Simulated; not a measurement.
# Re38, r2SCAN: a self-consistent calculation at fixed positions

Program: an electronic-structure code (development build), plane waves with its own PAW datasets. The cell is a slab in vacuum. It was generated, and needn't be a real material.

## Input

Lengths are in Å, energies in eV and positions fractional. Keys for the starting density, mixing and convergence are left out.

```yaml
crystal:
  lattice:
    - [2.856795, 0.0, 0.0]
    - [1.429239, -4.728391, 0.0]
    - [0.0, 0.0, 53.654032]
  atoms:
    - { symbol: Re, position: [0.90025, 0.749268, 0.008068] }
    - { symbol: Re, position: [0.587564, 0.355789, 0.036028] }
    - { symbol: Re, position: [0.286751, 0.832661, 0.056402] }
    - { symbol: Re, position: [0.048007, 0.438619, 0.080512] }
    - { symbol: Re, position: [0.788718, 0.898156, 0.099578] }
    - { symbol: Re, position: [0.50153, 0.497787, 0.127816] }
    - { symbol: Re, position: [0.204903, 0.102282, 0.146641] }
    - { symbol: Re, position: [0.000186, 0.625681, 0.167183] }
    - { symbol: Re, position: [0.61942, 0.179333, 0.190626] }
    - { symbol: Re, position: [0.358033, 0.728477, 0.211902] }
    - { symbol: Re, position: [0.153773, 0.222, 0.239318] }
    - { symbol: Re, position: [0.911874, 0.768437, 0.262715] }
    - { symbol: Re, position: [0.53717, 0.296762, 0.282401] }
    - { symbol: Re, position: [0.281057, 0.857448, 0.304348] }
    - { symbol: Re, position: [0.971465, 0.466217, 0.327891] }
    - { symbol: Re, position: [0.830109, 0.952863, 0.353804] }
    - { symbol: Re, position: [0.528362, 0.448856, 0.376015] }
    - { symbol: Re, position: [0.245403, 0.026637, 0.395894] }
    - { symbol: Re, position: [0.891236, 0.586287, 0.420919] }
    - { symbol: Re, position: [0.75156, 0.116501, 0.442723] }
    - { symbol: Re, position: [0.388164, 0.693716, 0.464824] }
    - { symbol: Re, position: [0.238009, 0.209204, 0.486641] }
    - { symbol: Re, position: [0.914893, 0.803162, 0.51259] }
    - { symbol: Re, position: [0.627758, 0.305544, 0.534946] }
    - { symbol: Re, position: [0.346029, 0.822849, 0.558507] }
    - { symbol: Re, position: [0.054125, 0.439031, 0.57789] }
    - { symbol: Re, position: [0.787034, 0.934067, 0.605577] }
    - { symbol: Re, position: [0.564233, 0.474216, 0.618245] }
    - { symbol: Re, position: [0.221668, 0.051148, 0.648176] }
    - { symbol: Re, position: [0.025231, 0.52673, 0.670982] }
    - { symbol: Re, position: [0.731117, 0.146744, 0.690578] }
    - { symbol: Re, position: [0.436399, 0.642039, 0.714461] }
    - { symbol: Re, position: [0.253887, 0.201587, 0.736725] }
    - { symbol: Re, position: [0.900229, 0.803871, 0.760776] }
    - { symbol: Re, position: [0.63109, 0.320326, 0.781341] }
    - { symbol: Re, position: [0.418325, 0.805119, 0.804634] }
    - { symbol: Re, position: [0.123102, 0.38784, 0.828567] }
    - { symbol: Re, position: [0.891417, 0.906909, 0.854817] }
kpoints:
  mp_grid: { grid: [7, 4, 1], shift: [0.5, 0.0, 0.0] }
magnetization:
  spin_polarized: false
scf:
  occupations: { method: fermi_dirac }
  lower_state_search: "off"
hamiltonian:
  pseudopotentials: { kind: paw }
  xc: r2scan
basis:
  ecutwfc: 500
```

## Result

- Free energy: -413448.5792 eV per cell, -10880.2258 eV per atom (its zero depends on the PAW datasets)
- Energy extrapolated to zero smearing: -413447.9706 eV per cell
- Valence electrons: 570
- k-points at the start of the run: 15
- Spin: not polarised

Electrons near each atom are the smooth valence density's integral over a sphere (radii in Å: Re 1.40). The spheres may overlap, only waves up to 11 Å⁻¹ are summed, and the values aren't ionic charges.

| Atom | Electrons |
|---|---|
| Re 1 | 13.28 |
| Re 2 | 13.55 |
| Re 3 | 13.77 |
| Re 4 | 13.84 |
| Re 5 | 13.75 |
| Re 6 | 13.92 |
| Re 7 | 13.82 |
| Re 8 | 13.84 |
| Re 9 | 13.65 |
| Re 10 | 13.52 |
| Re 11 | 13.57 |
| Re 12 | 13.71 |
| Re 13 | 13.74 |
| Re 14 | 13.79 |
| Re 15 | 13.59 |
| Re 16 | 13.63 |
| Re 17 | 13.69 |
| Re 18 | 13.77 |
| Re 19 | 13.64 |
| Re 20 | 13.70 |
| Re 21 | 13.68 |
| Re 22 | 13.62 |
| Re 23 | 13.59 |
| Re 24 | 13.59 |
| Re 25 | 13.79 |
| Re 26 | 14.00 |
| Re 27 | 13.76 |
| Re 28 | 13.82 |
| Re 29 | 13.72 |
| Re 30 | 13.82 |
| Re 31 | 13.90 |
| Re 32 | 13.63 |
| Re 33 | 13.72 |
| Re 34 | 13.73 |
| Re 35 | 13.63 |
| Re 36 | 13.61 |
| Re 37 | 13.40 |
| Re 38 | 13.19 |

Long-wave Fourier components of the smooth valence density, as its integral over the cell times exp(-iG·r), in electrons:

| h k l | d, Å | Re | Im |
|---|---|---|---|
| 0 0 1 | 53.654 | -79.3 | -36.2 |
| 0 0 2 | 26.827 | -50.5 | -62.7 |
| 0 0 3 | 17.885 | -17.6 | -63.6 |
| 0 0 4 | 13.414 | 4.02 | -47.6 |
| 0 0 5 | 10.731 | 18.1 | -24.6 |
| 0 0 6 | 8.942 | 10.2 | -6.31 |
| 0 0 7 | 7.665 | 12.8 | -3.29 |
| 0 0 8 | 6.707 | -7.88 | -7.42 |
| 0 0 9 | 5.962 | -15.5 | -10.4 |
| 0 0 10 | 5.365 | -5.65 | 2.60 |
| 0 0 11 | 4.878 | 1.68 | -9.70 |
| 0 1 0 | 4.728 | -5.30 | 14.6 |
| 0 1 1 | 4.710 | -2.62 | 14.4 |
| 0 1 -1 | 4.710 | -10.5 | 12.8 |

This state isn't known to be the ground state.
